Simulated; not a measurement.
# Cs2InNaF6, PBE: a self-consistent calculation at fixed positions

Program: an electronic-structure code (development build), plane waves with its own PAW datasets. The cell is strained, with displaced atoms. It was generated, and needn't be a real material.

## Input

Lengths are in Å, energies in eV and positions fractional. Keys for the starting density, mixing and convergence are left out.

```yaml
crystal:
  lattice:
    - [-0.026118, 4.607252, 4.399649]
    - [4.693212, -0.079687, 4.453218]
    - [4.568471, 4.536081, 0.045054]
  atoms:
    - { symbol: Cs, position: [0.264784, 0.220427, 0.268161] }
    - { symbol: Cs, position: [0.766249, 0.791005, 0.720282] }
    - { symbol: In, position: [0.024651, 0.008569, 0.98089] }
    - { symbol: Na, position: [0.504361, 0.498874, 0.503365] }
    - { symbol: F, position: [0.778045, 0.209224, 0.236858] }
    - { symbol: F, position: [0.227602, 0.77666, 0.238985] }
    - { symbol: F, position: [0.237974, 0.790352, 0.756291] }
    - { symbol: F, position: [0.76426, 0.22098, 0.774795] }
    - { symbol: F, position: [0.259101, 0.211183, 0.771498] }
    - { symbol: F, position: [0.750185, 0.771755, 0.215167] }
kpoints:
  mp_grid: { grid: [4, 4, 4], shift: [0.0, 0.0, 0.0] }
magnetization:
  spin_polarized: false
scf:
  occupations: { method: gaussian, width: 0.0348 }
  lower_state_search: "off"
hamiltonian:
  pseudopotentials: { kind: paw }
  xc: pbe
basis:
  ecutwfc: 420
```

## Result

- Free energy: -23286.1791 eV per cell, -2328.6179 eV per atom (its zero depends on the PAW datasets)
- Energy extrapolated to zero smearing: -23286.1791 eV per cell
- Valence electrons: 82
- k-points at the start of the run: 36
- Spin: not polarised

Electrons near each atom are the smooth valence density's integral over a sphere (radii in Å: Cs 1.40, In 1.40, Na 1.40, F 0.96). The spheres may overlap, only waves up to 11 Å⁻¹ are summed, and the values aren't ionic charges.

| Atom | Electrons |
|---|---|
| Cs 1 | 6.70 |
| Cs 2 | 6.71 |
| In 3 | 11.71 |
| Na 4 | 8.25 |
| F 5 | 6.69 |
| F 6 | 6.69 |
| F 7 | 6.71 |
| F 8 | 6.69 |
| F 9 | 6.75 |
| F 10 | 6.68 |

Long-wave Fourier components of the smooth valence density, as its integral over the cell times exp(-iG·r), in electrons:

| h k l | d, Å | Re | Im |
|---|---|---|---|
| 0 1 0 | 5.350 | 13.3 | -0.49 |
| 1 0 0 | 5.265 | 5.21 | -1.31 |
| 1 1 1 | 5.232 | 4.50 | -0.53 |
| 0 0 1 | 5.162 | 5.17 | 1.30 |
| 0 1 1 | 4.641 | 19.9 | 1.03 |
| 1 0 1 | 4.610 | 19.5 | -0.03 |
| 1 1 0 | 4.403 | 19.5 | -1.29 |
| 1 -1 0 | 3.325 | 11.4 | -2.07 |
| 1 2 1 | 3.230 | 11.0 | -3.36 |
| 1 1 2 | 3.219 | 10.3 | 1.30 |
| 0 1 -1 | 3.186 | 10.4 | -2.53 |
| 2 1 1 | 3.182 | 9.64 | -5.14 |
| 1 0 -1 | 3.160 | 9.76 | -0.64 |
| 0 2 1 | 2.826 | -2.00 | 0.30 |

This state isn't known to be the ground state.
